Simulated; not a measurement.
# Ti4V4O12, PBE +U: a self-consistent calculation at fixed positions

Program: an electronic-structure code (development build), plane waves with its own PAW datasets. The cell is a known structure type with other elements put in, at an estimated volume. It was generated, and needn't be a real material.

## Input

Lengths are in Å, energies in eV and positions fractional. Keys for the starting density, mixing and convergence are left out.

```yaml
crystal:
  lattice:
    - [4.63699131, -8.97441814, 0.0]
    - [2.31849565, -1.64463093, -4.17495411]
    - [5.5015008, 0.0, 0.0]
  atoms:
    - { symbol: Ti, position: [0.321, 0.642, 0.074] }
    - { symbol: Ti, position: [0.821, 0.642, 0.074] }
    - { symbol: Ti, position: [0.179, 0.358, 0.926] }
    - { symbol: Ti, position: [0.679, 0.358, 0.926] }
    - { symbol: V, position: [0.429, 0.858, 0.426] }
    - { symbol: V, position: [0.929, 0.858, 0.426] }
    - { symbol: V, position: [0.071, 0.142, 0.574] }
    - { symbol: V, position: [0.571, 0.142, 0.574] }
    - { symbol: O, position: [0.0275, 0.75, 0.75] }
    - { symbol: O, position: [0.5275, 0.75, 0.75] }
    - { symbol: O, position: [0.2225, 0.055, 0.75] }
    - { symbol: O, position: [0.7225, 0.055, 0.75] }
    - { symbol: O, position: [0.375, 0.445, 0.75] }
    - { symbol: O, position: [0.875, 0.445, 0.75] }
    - { symbol: O, position: [0.4725, 0.25, 0.25] }
    - { symbol: O, position: [0.9725, 0.25, 0.25] }
    - { symbol: O, position: [0.2775, 0.945, 0.25] }
    - { symbol: O, position: [0.7775, 0.945, 0.25] }
    - { symbol: O, position: [0.125, 0.555, 0.25] }
    - { symbol: O, position: [0.625, 0.555, 0.25] }
kpoints:
  mp_grid: { grid: [2, 4, 4], shift: [0.5, 0.0, 0.0] }
magnetization:
  spin_polarized: true
scf:
  occupations: { method: gaussian, width: 0.0244 }
hamiltonian:
  pseudopotentials: { kind: paw }
  xc: pbe
  hubbard:
    projectors: all-electron-ortho-atomic
    sites:
      - { species: Ti, l: d, u_eff: 6.75 }
      - { species: V, l: d, u_eff: 4.01 }
basis:
  ecutwfc: 420
```

## Result

- Free energy: -28450.1821 eV per cell, -1422.5091 eV per atom (its zero depends on the PAW datasets)
- Energy extrapolated to zero smearing: -28450.1821 eV per cell
- Valence electrons: 172
- k-points at the start of the run: 16 (the crystal's symmetry wasn't imposed)
- Spin: collinear
- Total spin moment of the cell: about 0.0 μB

Electrons near each atom are the smooth valence density's integral over a sphere (radii in Å: Ti 1.40, V 1.40, O 0.95). The spheres may overlap, only waves up to 11 Å⁻¹ are summed, and the values aren't ionic charges. The spin moments are the program's own, from other spheres that don't overlap.

| Atom | Electrons | Spin moment, μB |
|---|---|---|
| Ti 1 | 11.57 | 0.69 |
| Ti 2 | 11.57 | -0.69 |
| Ti 3 | 11.57 | -0.69 |
| Ti 4 | 11.57 | 0.69 |
| V 5 | 12.71 | 1.51 |
| V 6 | 12.71 | -1.51 |
| V 7 | 12.71 | -1.51 |
| V 8 | 12.71 | 1.51 |
| O 9 | 5.84 | 0.02 |
| O 10 | 5.84 | -0.02 |
| O 11 | 5.84 | -0.01 |
| O 12 | 5.84 | 0.01 |
| O 13 | 5.84 | -0.01 |
| O 14 | 5.84 | 0.01 |
| O 15 | 5.84 | -0.02 |
| O 16 | 5.84 | 0.02 |
| O 17 | 5.84 | 0.01 |
| O 18 | 5.84 | -0.01 |
| O 19 | 5.84 | 0.01 |
| O 20 | 5.84 | -0.01 |

Long-wave Fourier components of the smooth valence density, as its integral over the cell times exp(-iG·r), in electrons:

| h k l | d, Å | Re | Im |
|---|---|---|---|
| 0 0 1 | 4.665 | -3.89 | 0.00 |
| 0 1 0 | 4.175 | 2.69 | 0.00 |
| 2 0 0 | 4.175 | 2.74 | 0.00 |
| 2 1 1 | 4.175 | 2.74 | 0.00 |
| 2 1 0 | 3.709 | -21.6 | 0.00 |
| 0 1 1 | 3.709 | -21.5 | 0.00 |
| 2 0 1 | 3.709 | -21.5 | 0.00 |
| 0 1 -1 | 2.732 | -47.4 | 0.00 |
| 2 0 -1 | 2.732 | -47.0 | 0.00 |
| 2 1 2 | 2.732 | -46.8 | 0.00 |
| 2 -1 0 | 2.525 | 30.2 | 0.00 |
| 2 2 1 | 2.525 | 30.5 | 0.00 |
| 4 1 1 | 2.525 | 30.2 | 0.00 |
| 2 1 -1 | 2.358 | -0.90 | 0.00 |

This state isn't known to be the ground state.
